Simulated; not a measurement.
# N2Ir2Ba, a composed functional: a self-consistent calculation at fixed positions

Program: an electronic-structure code (development build), plane waves with its own PAW datasets. The cell is a known structure type with other elements put in, at an estimated volume. It was generated, and needn't be a real material.

## Input

Lengths are in Å, energies in eV and positions fractional. Keys for the starting density, mixing and convergence are left out.

```yaml
crystal:
  lattice:
    - [0.0, 3.683065, 0.0]
    - [3.683065, 0.0, 0.0]
    - [1.841533, 1.841533, -5.867143]
  atoms:
    - { symbol: "N", position: [0.3523, 0.3523, 0.2954] }
    - { symbol: "N", position: [0.6477, 0.6477, 0.7046] }
    - { symbol: Ir, position: [0.75, 0.25, 0.5] }
    - { symbol: Ir, position: [0.25, 0.75, 0.5] }
    - { symbol: Ba, position: [0.0, 0.0, 0.0] }
kpoints:
  mp_grid: { grid: [3, 3, 2], shift: [0, 0, 0] }
magnetization:
  spin_polarized: false
scf:
  occupations: { method: fermi_dirac }
hamiltonian:
  pseudopotentials: { kind: paw }
  xc:
    exchange: pbe
    correlation: pbe
    exx: { coeff: 0.221, omega: 0.171 }
basis:
  ecutwfc: 420
```

## Result

The hybrid ran on the mesh above. Its free energy and density were then corrected to a 5×5×3 mesh, by adding the change that a PBE run showed between the two meshes.

- Free energy: -30592.0190 eV per cell, -6118.4038 eV per atom (its zero depends on the PAW datasets)
- Valence electrons: 54
- k-points at the start of the run: 8
- Spin: not polarised

Electrons near each atom are the smooth valence density's integral over a sphere (radii in Å: N 1.02, Ir 1.40, Ba 1.40). The spheres may overlap, only waves up to 11 Å⁻¹ are summed, and the values aren't ionic charges.

| Atom | Electrons |
|---|---|
| N 1 | 4.70 |
| N 2 | 4.70 |
| Ir 3 | 16.30 |
| Ir 4 | 16.30 |
| Ba 5 | 7.39 |

Long-wave Fourier components of the smooth valence density, as its integral over the cell times exp(-iG·r), in electrons:

| h k l | d, Å | Re | Im |
|---|---|---|---|
| 0 0 1 | 5.867 | -24.5 | 0.00 |
| 0 1 0 | 3.514 | -0.10 | 0.00 |
| 0 1 1 | 3.514 | -0.10 | 0.00 |
| 1 0 0 | 3.514 | -0.10 | 0.00 |
| 1 0 1 | 3.514 | -0.10 | 0.00 |
| 0 0 2 | 2.934 | 16.9 | 0.00 |
| 0 1 2 | 2.681 | 8.11 | 0.00 |
| 0 1 -1 | 2.681 | 8.11 | 0.00 |
| 1 0 2 | 2.681 | 8.11 | 0.00 |
| 1 0 -1 | 2.681 | 8.11 | 0.00 |
| 1 1 1 | 2.604 | -8.61 | 0.00 |
| 1 -1 0 | 2.604 | -8.63 | 0.00 |
| 1 1 0 | 2.380 | 15.8 | 0.00 |
| 1 1 2 | 2.380 | 15.8 | 0.00 |

This state isn't known to be the ground state.
